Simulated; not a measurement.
# Ag2Ga2S4, r2SCAN with spin-orbit coupling: a self-consistent calculation at fixed positions

Program: an electronic-structure code (development build), plane waves with its own PAW datasets. The cell is a known structure type with other elements put in, at an estimated volume. It was generated, and needn't be a real material.

## Input

Lengths are in Å, energies in eV and positions fractional. Keys for the starting density, mixing and convergence are left out.

```yaml
crystal:
  lattice:
    - [0.0, 0.0, 5.868831]
    - [3.682538, -3.682538, 2.934415]
    - [3.682538, 3.682538, -2.934415]
  atoms:
    - { symbol: Ag, position: [0.25, 0.0, 0.0] }
    - { symbol: Ag, position: [0.75, 0.0, 0.0] }
    - { symbol: Ga, position: [0.75, 0.5, 0.5] }
    - { symbol: Ga, position: [0.25, 0.5, 0.5] }
    - { symbol: S, position: [0.657, 0.5, 0.814] }
    - { symbol: S, position: [0.157, 0.186, 0.5] }
    - { symbol: S, position: [0.343, 0.5, 0.186] }
    - { symbol: S, position: [0.843, 0.814, 0.5] }
kpoints:
  mp_grid: { grid: [4, 4, 4], shift: [0.0, 0.0, 0.0] }
magnetization:
  noncollinear: true
  spin_orbit: true
scf:
  occupations: { method: fermi_dirac }
hamiltonian:
  pseudopotentials: { kind: paw_fr }
  xc: r2scan
basis:
  ecutwfc: 500
```

## Result

- Free energy: -26393.3801 eV per cell, -3299.1725 eV per atom (its zero depends on the PAW datasets)
- Energy extrapolated to zero smearing: -26393.3799 eV per cell
- Valence electrons: 88
- k-points at the start of the run: 64 (the crystal's symmetry wasn't imposed)
- Spin: spinor wavefunctions, with every site's spin moment under 0.01 μB

Electrons near each atom are the smooth valence density's integral over a sphere (radii in Å: Ag 1.40, Ga 1.40, S 1.32). The spheres may overlap, only waves up to 11 Å⁻¹ are summed, and the values aren't ionic charges.

| Atom | Electrons |
|---|---|
| Ag 1 | 17.79 |
| Ag 2 | 17.79 |
| Ga 3 | 12.70 |
| Ga 4 | 12.70 |
| S 5 | 5.47 |
| S 6 | 5.47 |
| S 7 | 5.47 |
| S 8 | 5.47 |

Long-wave Fourier components of the smooth valence density, as the integral over the cell of the density times exp(-iG·r), in electrons:

| h k l | d, Å | Re | Im |
|---|---|---|---|
| 0 0 1 | 5.208 | 4.70 | 0.00 |
| 0 1 0 | 5.208 | 4.70 | 0.00 |
| 0 1 1 | 3.683 | 43.1 | 0.00 |
| 0 1 -1 | 3.683 | 43.1 | 0.00 |
| 2 1 -1 | 2.934 | -32.3 | 0.00 |
| 1 0 1 | 2.872 | -7.56 | 0.00 |
| 1 -1 0 | 2.872 | 7.56 | 0.00 |
| 1 -1 -1 | 2.872 | -7.56 | 0.00 |
| 1 1 1 | 2.872 | 7.56 | 0.00 |
| 1 0 -2 | 2.872 | 7.56 | 0.00 |
| 1 2 0 | 2.872 | -7.56 | 0.00 |
| 1 1 -2 | 2.872 | -7.56 | 0.00 |
| 1 2 -1 | 2.872 | 7.56 | 0.00 |
| 0 0 2 | 2.604 | 40.4 | 0.00 |

This state isn't known to be the ground state.
